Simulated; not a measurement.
# MnF4, PBE with spin-orbit coupling: a self-consistent calculation at fixed positions

Program: an electronic-structure code (development build), plane waves with its own PAW datasets. The cell is a known structure type with other elements put in, at an estimated volume. It was generated, and needn't be a real material.

## Input

Lengths are in Å, energies in eV and positions fractional. Keys for the starting density, mixing and convergence are left out.

```yaml
crystal:
  lattice:
    - [0.0, 3.983295, 0.0]
    - [3.983295, 0.0, 0.0]
    - [1.991647, 1.991647, -3.963756]
  atoms:
    - { symbol: Mn, position: [0.0, 0.0, 0.0], spin: 4.5, spin_axis: [0.40959, 0.40959, -0.81516] }
    - { symbol: F, position: [0.5, 0.0, 0.0] }
    - { symbol: F, position: [0.0, 0.5, 0.0] }
    - { symbol: F, position: [0.2277, 0.2277, 0.5446] }
    - { symbol: F, position: [0.7723, 0.7723, 0.4554] }
kpoints:
  mp_grid: { grid: [5, 5, 5], shift: [0.0, 0.0, 0.0] }
magnetization:
  noncollinear: true
  spin_orbit: true
scf:
  occupations: { method: fermi_dirac }
hamiltonian:
  pseudopotentials: { kind: paw_fr }
  xc: pbe
basis:
  ecutwfc: 420
```

## Result

- Free energy: -7131.8695 eV per cell, -1426.3739 eV per atom (its zero depends on the PAW datasets)
- Energy extrapolated to zero smearing: -7131.8297 eV per cell
- Valence electrons: 43
- k-points at the start of the run: 39
- Spin: spinor wavefunctions
- Total spin moment of the cell: about (0.2, 0.2, -3.0) μB

Electrons near each atom are the smooth valence density's integral over a sphere (radii in Å: Mn 1.40, F 0.96). The spheres may overlap, only waves up to 11 Å⁻¹ are summed, and the values aren't ionic charges. The spin moments are the program's own, under a smooth weight round each atom that overlaps its neighbours', so an atom can show some of a neighbour's spin and they needn't add up to the total.

| Atom | Electrons | Spin moment (x, y, z), μB |
|---|---|---|
| Mn 1 | 15.15 | 0.19, 0.19, -2.73 |
| F 2 | 6.66 | 0.02, 0.02, -0.24 |
| F 3 | 6.66 | 0.02, 0.02, -0.24 |
| F 4 | 6.62 | 0.01, 0.01, -0.20 |
| F 5 | 6.62 | 0.01, 0.01, -0.20 |

Long-wave Fourier components of the smooth valence density, as its integral over the cell times exp(-iG·r), in electrons:

| h k l | d, Å | Re | Im |
|---|---|---|---|
| 0 0 1 | 3.964 | 11.9 | 0.00 |
| 0 1 0 | 3.559 | 12.6 | 0.00 |
| 1 0 0 | 3.559 | 12.6 | 0.00 |
| 0 1 1 | 3.559 | 12.6 | 0.00 |
| 1 0 1 | 3.559 | 12.6 | 0.00 |
| 1 -1 0 | 2.817 | 9.65 | 0.00 |
| 1 1 1 | 2.817 | 9.65 | 0.00 |
| 1 1 0 | 2.296 | -9.27 | 0.00 |
| 1 -1 1 | 2.296 | -9.27 | 0.00 |
| 1 -1 -1 | 2.296 | -9.27 | 0.00 |
| 1 1 2 | 2.296 | -9.27 | 0.00 |
| 0 1 -1 | 2.202 | 4.46 | 0.00 |
| 1 0 -1 | 2.202 | 4.46 | 0.00 |
| 0 1 2 | 2.202 | 4.46 | 0.00 |

This state isn't known to be the ground state.
